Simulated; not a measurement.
# V2O4, r2SCAN: a self-consistent calculation at fixed positions

Program: an electronic-structure code (development build), plane waves with its own PAW datasets. The cell is a known structure type with other elements put in, at an estimated volume. It was generated, and needn't be a real material.

## Input

Lengths are in Å, energies in eV and positions fractional. Keys for the starting density, mixing and convergence are left out.

```yaml
crystal:
  lattice:
    - [4.5065808, 0.0, 0.0]
    - [0.0, 4.5065808, 0.0]
    - [0.0, 0.0, 2.96240844]
  atoms:
    - { symbol: V, position: [0.0, 0.0, 0.0], spin: 1.0 }
    - { symbol: V, position: [0.5, 0.5, 0.5], spin: 1.0 }
    - { symbol: O, position: [0.304, 0.304, 0.0] }
    - { symbol: O, position: [0.696, 0.696, 0.0] }
    - { symbol: O, position: [0.804, 0.196, 0.5] }
    - { symbol: O, position: [0.196, 0.804, 0.5] }
kpoints:
  mp_grid: { grid: [4, 4, 6], shift: [0.5, 0.5, 0.0] }
magnetization:
  spin_polarized: true
scf:
  occupations: { method: fermi_dirac, width: 0.0532 }
hamiltonian:
  pseudopotentials: { kind: paw }
  xc: r2scan
basis:
  ecutwfc: 500
```

## Result

- Free energy: -8113.6663 eV per cell, -1352.2777 eV per atom (its zero depends on the PAW datasets)
- Energy extrapolated to zero smearing: -8113.6520 eV per cell
- Valence electrons: 50
- k-points at the start of the run: 12
- Spin: collinear
- Total spin moment of the cell: about 2.0 μB

Electrons near each atom are the smooth valence density's integral over a sphere (radii in Å: V 1.40, O 0.95). The spheres may overlap, only waves up to 11 Å⁻¹ are summed, and the values aren't ionic charges. The spin moments are the program's own, from other spheres that don't overlap.

| Atom | Electrons | Spin moment, μB |
|---|---|---|
| V 1 | 13.20 | 0.92 |
| V 2 | 13.20 | 0.92 |
| O 3 | 5.77 | -0.09 |
| O 4 | 5.77 | -0.09 |
| O 5 | 5.77 | -0.09 |
| O 6 | 5.77 | -0.09 |

Long-wave Fourier components of the smooth valence density, as its integral over the cell times exp(-iG·r), in electrons:

| h k l | d, Å | Re | Im |
|---|---|---|---|
| 1 1 0 | 3.187 | 18.9 | 0.00 |
| 1 -1 0 | 3.187 | 18.9 | 0.00 |
| 0 1 1 | 2.475 | 8.85 | 0.00 |
| 0 1 -1 | 2.475 | 8.85 | 0.00 |
| 1 0 1 | 2.475 | 8.85 | 0.00 |
| 1 0 -1 | 2.475 | 8.85 | 0.00 |
| 0 2 0 | 2.253 | 1.95 | 0.00 |
| 2 0 0 | 2.253 | 1.95 | 0.00 |
| 1 1 1 | 2.170 | -12.0 | 0.00 |
| 1 1 -1 | 2.170 | -12.0 | 0.00 |
| 1 -1 1 | 2.170 | 12.0 | 0.00 |
| 1 -1 -1 | 2.170 | 12.0 | 0.00 |
| 1 2 0 | 2.015 | 7.24 | 0.00 |
| 1 -2 0 | 2.015 | -7.24 | 0.00 |

This state isn't known to be the ground state.
